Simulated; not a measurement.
# Nb6Ir2, PBE: a self-consistent calculation at fixed positions

Program: an electronic-structure code (development build), plane waves with its own PAW datasets. The cell is a known structure type with other elements put in, at an estimated volume. It was generated, and needn't be a real material.

## Input

Lengths are in Å, energies in eV and positions fractional. Keys for the starting density, mixing and convergence are left out.

```yaml
crystal:
  lattice:
    - [5.067892, 0.0, 0.0]
    - [0.0, 5.067892, 0.0]
    - [0.0, 0.0, 5.067892]
  atoms:
    - { symbol: Nb, position: [0.25, 0.0, 0.5] }
    - { symbol: Nb, position: [0.5, 0.75, 0.0] }
    - { symbol: Nb, position: [0.75, 0.0, 0.5] }
    - { symbol: Nb, position: [0.5, 0.25, 0.0] }
    - { symbol: Nb, position: [0.0, 0.5, 0.75] }
    - { symbol: Nb, position: [0.0, 0.5, 0.25] }
    - { symbol: Ir, position: [0.0, 0.0, 0.0] }
    - { symbol: Ir, position: [0.5, 0.5, 0.5] }
kpoints:
  mp_grid: { grid: [4, 4, 4], shift: [0.5, 0.5, 0.5] }
magnetization:
  spin_polarized: false
scf:
  occupations: { method: fermi_dirac, width: 0.1224 }
  lower_state_search: "off"
hamiltonian:
  pseudopotentials: { kind: paw }
  xc: pbe
basis:
  ecutwfc: 420
```

## Result

- Free energy: -51187.4227 eV per cell, -6398.4278 eV per atom (its zero depends on the PAW datasets)
- Energy extrapolated to zero smearing: -51187.2598 eV per cell
- Valence electrons: 112
- k-points at the start of the run: 4
- Spin: not polarised

Electrons near each atom are the smooth valence density's integral over a sphere (radii in Å: Nb 1.40, Ir 1.40). The spheres may overlap, only waves up to 11 Å⁻¹ are summed, and the values aren't ionic charges.

| Atom | Electrons |
|---|---|
| Nb 1 | 11.66 |
| Nb 2 | 11.66 |
| Nb 3 | 11.66 |
| Nb 4 | 11.66 |
| Nb 5 | 11.66 |
| Nb 6 | 11.66 |
| Ir 7 | 16.19 |
| Ir 8 | 16.19 |

Long-wave Fourier components of the smooth valence density, as its integral over the cell times exp(-iG·r), in electrons:

| h k l | d, Å | Re | Im |
|---|---|---|---|
| 0 1 1 | 3.583 | 6.88 | 0.00 |
| 0 1 -1 | 3.583 | 6.88 | 0.00 |
| 1 0 1 | 3.583 | 6.88 | 0.00 |
| 1 0 -1 | 3.583 | 6.88 | 0.00 |
| 1 1 0 | 3.583 | 6.88 | 0.00 |
| 1 -1 0 | 3.583 | 6.88 | 0.00 |
| 0 0 2 | 2.534 | 27.6 | 0.00 |
| 0 2 0 | 2.534 | 27.6 | 0.00 |
| 2 0 0 | 2.534 | 27.6 | 0.00 |
| 0 1 2 | 2.266 | 18.4 | 0.00 |
| 0 1 -2 | 2.266 | 18.4 | 0.00 |
| 0 2 1 | 2.266 | -18.4 | 0.00 |
| 0 2 -1 | 2.266 | -18.4 | 0.00 |
| 1 0 2 | 2.266 | -18.4 | 0.00 |

This state isn't known to be the ground state.
